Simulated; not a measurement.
# BaPd, a composed functional: a self-consistent calculation at fixed positions

Program: an electronic-structure code (development build), plane waves with its own PAW datasets. The cell is a known structure type with other elements put in, then strained and with its atoms displaced. It was generated, and needn't be a real material.

## Input

Lengths are in Å, energies in eV and positions fractional. Keys for the starting density, mixing and convergence are left out.

```yaml
crystal:
  lattice:
    - [3.784532, -0.08256, 0.044885]
    - [-0.08256, 3.733629, -0.128181]
    - [0.044885, -0.128181, 3.779011]
  atoms:
    - { symbol: Ba, position: [0.993408, 0.996186, 0.003155] }
    - { symbol: Pd, position: [0.49398, 0.497562, 0.475994] }
kpoints:
  mp_grid: { grid: [3, 3, 3], shift: [0, 0, 0] }
magnetization:
  spin_polarized: false
scf:
  occupations: { method: gaussian, width: 0.0265 }
hamiltonian:
  pseudopotentials: { kind: paw }
  xc:
    exchange: pbe
    correlation: pbe
    exx: { coeff: 0.141, omega: 0.106 }
basis:
  ecutwfc: 420
```

## Result

The hybrid ran on the mesh above. Its free energy and density were then corrected to a 5×5×5 mesh, by adding the change that a PBE run showed between the two meshes.

- Free energy: -12927.4433 eV per cell, -6463.7216 eV per atom (its zero depends on the PAW datasets)
- Valence electrons: 28
- k-points at the start of the run: 14
- Spin: not polarised

Electrons near each atom are the smooth valence density's integral over a sphere (radii in Å: Ba 1.40, Pd 1.40). The spheres may overlap, only waves up to 11 Å⁻¹ are summed, and the values aren't ionic charges.

| Atom | Electrons |
|---|---|
| Ba 1 | 7.43 |
| Pd 2 | 17.29 |

Long-wave Fourier components of the smooth valence density, as the integral over the cell of the density times exp(-iG·r), in electrons:

| h k l | d, Å | Re | Im |
|---|---|---|---|
| 1 0 0 | 3.781 | -8.84 | -0.32 |
| 0 0 1 | 3.772 | -8.68 | -2.15 |
| 0 1 0 | 3.725 | -8.84 | -0.09 |
| 0 1 -1 | 2.744 | 13.6 | -1.35 |
| 1 -1 0 | 2.712 | 13.5 | 0.29 |
| 1 0 1 | 2.700 | 13.2 | 2.07 |
| 1 0 -1 | 2.642 | 13.0 | -1.03 |
| 1 1 0 | 2.599 | 12.8 | 0.71 |
| 0 1 1 | 2.565 | 12.4 | 1.69 |
| 1 -1 1 | 2.272 | -6.95 | -1.52 |
| 1 1 -1 | 2.173 | -6.80 | 0.94 |
| 1 -1 -1 | 2.138 | -6.68 | 1.09 |
| 1 1 1 | 2.108 | -6.50 | -1.56 |
| 2 0 0 | 1.891 | 7.38 | 0.56 |

This state isn't known to be the ground state.
